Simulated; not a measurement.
# Ba4Te2O2, a composed functional: a self-consistent calculation at fixed positions

Program: an electronic-structure code (development build), plane waves with its own PAW datasets. The cell is disordered. It was generated, and needn't be a real material.

## Input

Lengths are in Å, energies in eV and positions fractional. Keys for the starting density, mixing and convergence are left out.

```yaml
crystal:
  lattice:
    - [6.532814, -0.717223, -1.06335]
    - [-0.189143, 7.270301, -0.533427]
    - [0.024366, -0.479886, 5.994771]
  atoms:
    - { symbol: Ba, position: [0.709876, 0.620682, 0.406193] }
    - { symbol: Ba, position: [0.987157, 0.861833, 0.994073] }
    - { symbol: Ba, position: [0.517951, 0.089303, 0.306937] }
    - { symbol: Ba, position: [0.841232, 0.32755, 0.876924] }
    - { symbol: Te, position: [0.322176, 0.555148, 0.969016] }
    - { symbol: Te, position: [0.418111, 0.880897, 0.753518] }
    - { symbol: O, position: [0.450327, 0.401019, 0.645174] }
    - { symbol: O, position: [0.963463, 0.284084, 0.424096] }
kpoints:
  mp_grid: { grid: [3, 3, 3], shift: [0.5, 0.5, 0.0] }
magnetization:
  spin_polarized: false
scf:
  occupations: { method: fermi_dirac }
  lower_state_search: "off"
hamiltonian:
  pseudopotentials: { kind: paw }
  xc: { exchange: r2scan, correlation: pbesol }
basis:
  ecutwfc: 500
```

## Result

- Free energy: -39048.6767 eV per cell, -4881.0846 eV per atom (its zero depends on the PAW datasets)
- Energy extrapolated to zero smearing: -39048.5808 eV per cell
- Valence electrons: 84
- k-points at the start of the run: 14
- Spin: not polarised

Electrons near each atom are the smooth valence density's integral over a sphere (radii in Å: Ba 1.40, Te 1.40, O 0.95). The spheres may overlap, only waves up to 11 Å⁻¹ are summed, and the values aren't ionic charges.

| Atom | Electrons |
|---|---|
| Ba 1 | 7.38 |
| Ba 2 | 7.40 |
| Ba 3 | 7.36 |
| Ba 4 | 7.36 |
| Te 5 | 14.07 |
| Te 6 | 14.19 |
| O 7 | 5.48 |
| O 8 | 5.42 |

Long-wave Fourier components of the smooth valence density, as the integral over the cell of the density times exp(-iG·r), in electrons:

| h k l | d, Å | Re | Im |
|---|---|---|---|
| 0 1 0 | 7.129 | -6.81 | 5.58 |
| 1 0 0 | 6.514 | -16.2 | -5.18 |
| 0 0 1 | 5.859 | 8.66 | 12.9 |
| 1 -1 0 | 5.204 | -10.9 | 9.38 |
| 0 1 -1 | 4.969 | 2.60 | 10.1 |
| 1 0 -1 | 4.774 | -6.11 | -2.53 |
| 1 1 0 | 4.492 | 7.23 | -6.23 |
| 0 1 1 | 4.184 | -9.95 | 9.78 |
| 1 0 1 | 4.032 | 13.1 | -21.2 |
| 1 1 -1 | 4.030 | 7.04 | 6.08 |
| 1 -1 -1 | 3.906 | 2.65 | 14.9 |
| 1 -1 1 | 3.876 | -6.99 | 0.22 |
| 0 2 0 | 3.564 | 4.99 | 10.4 |
| 1 -2 0 | 3.340 | -15.0 | -12.4 |

This state isn't known to be the ground state.
